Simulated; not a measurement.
# BiSn6Nb6, PBE: a self-consistent calculation at fixed positions

Program: an electronic-structure code (development build), plane waves with its own PAW datasets. The cell is a slab in vacuum. It was generated, and needn't be a real material.

## Input

Lengths are in Å, energies in eV and positions fractional. Keys for the starting density, mixing and convergence are left out.

```yaml
crystal:
  lattice:
    - [9.866785, 0.0, 0.0]
    - [0.050077, -10.234065, 0.0]
    - [0.0, 0.0, 10.700764]
  atoms:
    - { symbol: Bi, position: [0.011066, 0.120353, 0.043927] }
    - { symbol: Sn, position: [0.49746, 0.460524, 0.07343] }
    - { symbol: Sn, position: [0.488259, 0.784163, 0.063365] }
    - { symbol: Sn, position: [0.041413, 0.431096, 0.062848] }
    - { symbol: Sn, position: [0.010647, 0.808823, 0.043072] }
    - { symbol: Sn, position: [0.689416, 0.096304, 0.10369] }
    - { symbol: Sn, position: [0.323293, 0.133247, 0.049635] }
    - { symbol: Nb, position: [0.782294, 0.876384, 0.203675] }
    - { symbol: Nb, position: [0.723032, 0.369298, 0.206309] }
    - { symbol: Nb, position: [0.769693, 0.587776, 0.100136] }
    - { symbol: Nb, position: [0.258425, 0.398845, 0.228364] }
    - { symbol: Nb, position: [0.277667, 0.891805, 0.207257] }
    - { symbol: Nb, position: [0.248754, 0.634461, 0.078354] }
kpoints:
  mp_grid: { grid: [2, 2, 1], shift: [0.0, 0.0, 0.0] }
magnetization:
  spin_polarized: false
scf:
  occupations: { method: fermi_dirac }
  lower_state_search: "off"
hamiltonian:
  pseudopotentials: { kind: paw }
  xc: pbe
basis:
  ecutwfc: 420
```

## Result

- Free energy: -75834.1450 eV per cell, -5833.3958 eV per atom (its zero depends on the PAW datasets)
- Energy extrapolated to zero smearing: -75833.8014 eV per cell
- Valence electrons: 177
- k-points at the start of the run: 4
- Spin: not polarised

Electrons near each atom are the smooth valence density's integral over a sphere (radii in Å: Bi 1.40, Sn 1.40, Nb 1.40). The spheres may overlap, only waves up to 11 Å⁻¹ are summed, and the values aren't ionic charges.

| Atom | Electrons |
|---|---|
| Bi 1 | 12.73 |
| Sn 2 | 12.24 |
| Sn 3 | 12.18 |
| Sn 4 | 12.21 |
| Sn 5 | 12.18 |
| Sn 6 | 12.21 |
| Sn 7 | 12.07 |
| Nb 8 | 11.08 |
| Nb 9 | 11.20 |
| Nb 10 | 11.13 |
| Nb 11 | 11.08 |
| Nb 12 | 11.03 |
| Nb 13 | 11.13 |

Long-wave Fourier components of the smooth valence density, as its integral over the cell times exp(-iG·r), in electrons:

| h k l | d, Å | Re | Im |
|---|---|---|---|
| 0 0 1 | 10.701 | 119 | -96.1 |
| 0 1 0 | 10.234 | -5.73 | 5.09 |
| 1 0 0 | 9.867 | 2.00 | -6.27 |
| 0 1 1 | 7.396 | 0.06 | 10.9 |
| 0 1 -1 | 7.396 | -4.69 | -0.83 |
| 1 0 1 | 7.254 | 7.03 | -1.68 |
| 1 0 -1 | 7.254 | 2.77 | -11.0 |
| 1 1 0 | 7.121 | 6.91 | 0.82 |
| 1 -1 0 | 7.086 | 4.32 | 4.48 |
| 1 1 1 | 5.928 | 8.81 | -6.64 |
| 1 1 -1 | 5.928 | 1.30 | 0.91 |
| 1 -1 1 | 5.908 | 6.17 | 4.23 |
| 1 -1 -1 | 5.908 | 1.42 | 2.59 |
| 0 0 2 | 5.350 | 27.7 | -94.0 |

This state isn't known to be the ground state.
